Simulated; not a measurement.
# PLiS3Zn, a composed functional: a self-consistent calculation at fixed positions

Program: an electronic-structure code (development build), plane waves with its own PAW datasets. The cell is a crystal's, with a point defect. It was generated, and needn't be a real material.

## Input

Lengths are in Å, energies in eV and positions fractional. Keys for the starting density, mixing and convergence are left out.

```yaml
crystal:
  lattice:
    - [-0.003453, 5.825436, 0.001103]
    - [5.837541, -0.003453, 0.020386]
    - [2.901209, 2.910134, -4.516806]
  atoms:
    - { symbol: P, position: [0.7221, 0.252631, 0.509976] }
    - { symbol: Li, position: [0.49875, 0.505023, 0.029238] }
    - { symbol: S, position: [0.388089, 0.924414, 0.756043] }
    - { symbol: S, position: [0.09786, 0.165353, 0.268703] }
    - { symbol: S, position: [0.843365, 0.355458, 0.745306] }
    - { symbol: Zn, position: [0.020702, 6.4e-05, 0.993783] }
kpoints:
  mp_grid: { grid: [4, 4, 4], shift: [0.0, 0.5, 0.0] }
magnetization:
  spin_polarized: false
scf:
  occupations: { method: fermi_dirac, width: 0.0922 }
  lower_state_search: "off"
hamiltonian:
  pseudopotentials: { kind: paw }
  xc: { exchange: r2scan, correlation: pbesol }
basis:
  ecutwfc: 500
```

## Result

- Free energy: -7026.4941 eV per cell, -1171.0823 eV per atom (its zero depends on the PAW datasets)
- Energy extrapolated to zero smearing: -7026.4940 eV per cell
- Valence electrons: 38
- k-points at the start of the run: 32
- Spin: not polarised

Electrons near each atom are the smooth valence density's integral over a sphere (radii in Å: P 1.39, Li 1.40, S 1.32, Zn 1.40). The spheres may overlap, only waves up to 11 Å⁻¹ are summed, and the values aren't ionic charges.

| Atom | Electrons |
|---|---|
| P 1 | 4.84 |
| Li 2 | 2.66 |
| S 3 | 5.61 |
| S 4 | 5.36 |
| S 5 | 5.37 |
| Zn 6 | 11.18 |

Long-wave Fourier components of the smooth valence density, as its integral over the cell times exp(-iG·r), in electrons:

| h k l | d, Å | Re | Im |
|---|---|---|---|
| 0 1 0 | 4.922 | 11.2 | -8.61 |
| 1 0 0 | 4.900 | 9.94 | 0.00 |
| 1 0 1 | 4.898 | 4.19 | -8.23 |
| 0 1 1 | 4.891 | 5.76 | 3.60 |
| 0 0 1 | 4.527 | 8.49 | 4.38 |
| 1 -1 0 | 4.126 | 4.72 | -1.32 |
| 1 1 1 | 4.121 | 12.3 | -1.05 |
| 1 -1 1 | 3.057 | 13.4 | -8.40 |
| 1 1 0 | 3.055 | 11.7 | -8.87 |
| 1 -1 -1 | 3.042 | 9.50 | 7.13 |
| 1 1 2 | 3.040 | 13.0 | 6.58 |
| 0 2 1 | 2.919 | 5.20 | 1.94 |
| 2 0 1 | 2.913 | 4.09 | -2.67 |
| 0 1 -1 | 2.689 | 7.39 | 1.13 |

This state isn't known to be the ground state.
